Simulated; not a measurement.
# In8O12, r2SCAN: a self-consistent calculation at fixed positions

Program: an electronic-structure code (development build), plane waves with its own PAW datasets. The cell is disordered. It was generated, and needn't be a real material.

## Input

Lengths are in Å, energies in eV and positions fractional. Keys for the starting density, mixing and convergence are left out.

```yaml
crystal:
  lattice:
    - [6.185542, -1.155925, 0.707081]
    - [-0.485544, 7.605866, 0.027402]
    - [-1.382587, 0.753301, 5.963314]
  atoms:
    - { symbol: In, position: [0.993155, 0.833128, 0.372925] }
    - { symbol: In, position: [0.273369, 0.331356, 0.399241] }
    - { symbol: In, position: [0.298557, 0.975011, 0.028343] }
    - { symbol: In, position: [0.700962, 0.505924, 0.631016] }
    - { symbol: In, position: [0.184198, 0.335811, 0.911486] }
    - { symbol: In, position: [0.527097, 0.98563, 0.48899] }
    - { symbol: In, position: [0.88738, 0.523305, 0.099118] }
    - { symbol: In, position: [0.781858, 0.110459, 0.098332] }
    - { symbol: O, position: [0.654393, 0.303665, 0.344094] }
    - { symbol: O, position: [0.382907, 0.607045, 0.701685] }
    - { symbol: O, position: [0.203964, 0.04166, 0.633081] }
    - { symbol: O, position: [0.240108, 0.798561, 0.707387] }
    - { symbol: O, position: [0.043693, 0.522533, 0.484284] }
    - { symbol: O, position: [0.476001, 0.19985, 0.731533] }
    - { symbol: O, position: [0.904269, 0.847813, 0.954225] }
    - { symbol: O, position: [0.303423, 0.689258, 0.400769] }
    - { symbol: O, position: [0.925728, 0.100203, 0.51605] }
    - { symbol: O, position: [0.59606, 0.727965, 0.331348] }
    - { symbol: O, position: [0.5356, 0.607546, 0.004147] }
    - { symbol: O, position: [0.251519, 0.65356, 0.984857] }
kpoints:
  mp_grid: { grid: [3, 3, 3], shift: [0.5, 0.5, 0.0] }
magnetization:
  spin_polarized: false
scf:
  occupations: { method: fermi_dirac }
  lower_state_search: "off"
hamiltonian:
  pseudopotentials: { kind: paw }
  xc: r2scan
basis:
  ecutwfc: 500
```

## Result

- Free energy: -51684.2548 eV per cell, -2584.2127 eV per atom (its zero depends on the PAW datasets)
- Energy extrapolated to zero smearing: -51684.1192 eV per cell
- Valence electrons: 176
- k-points at the start of the run: 14
- Spin: not polarised

Electrons near each atom are the smooth valence density's integral over a sphere (radii in Å: In 1.40, O 0.95). The spheres may overlap, only waves up to 11 Å⁻¹ are summed, and the values aren't ionic charges.

| Atom | Electrons |
|---|---|
| In 1 | 11.29 |
| In 2 | 11.26 |
| In 3 | 11.34 |
| In 4 | 11.24 |
| In 5 | 11.30 |
| In 6 | 11.19 |
| In 7 | 11.29 |
| In 8 | 11.33 |
| O 9 | 5.51 |
| O 10 | 5.38 |
| O 11 | 5.45 |
| O 12 | 5.40 |
| O 13 | 5.49 |
| O 14 | 5.51 |
| O 15 | 5.43 |
| O 16 | 5.40 |
| O 17 | 5.43 |
| O 18 | 5.44 |
| O 19 | 5.32 |
| O 20 | 5.42 |

Long-wave Fourier components of the smooth valence density, as its integral over the cell times exp(-iG·r), in electrons:

| h k l | d, Å | Re | Im |
|---|---|---|---|
| 0 1 0 | 7.345 | -2.72 | 5.56 |
| 1 0 0 | 6.108 | -0.94 | -13.6 |
| 0 0 1 | 6.074 | -9.24 | -6.53 |
| 1 -1 0 | 5.338 | -4.78 | -6.07 |
| 0 1 1 | 4.960 | 0.83 | -4.34 |
| 1 0 -1 | 4.548 | -6.38 | 8.75 |
| 0 1 -1 | 4.444 | -4.79 | 3.68 |
| 1 -1 -1 | 4.401 | -6.74 | -0.66 |
| 1 1 0 | 4.242 | 2.21 | -0.58 |
| 1 0 1 | 4.101 | 23.8 | -9.05 |
| 1 -1 1 | 3.707 | 3.85 | 8.17 |
| 0 2 0 | 3.672 | 11.4 | -4.33 |
| 1 -2 0 | 3.525 | -11.3 | 1.17 |
| 1 1 -1 | 3.490 | -9.49 | -7.60 |

This state isn't known to be the ground state.
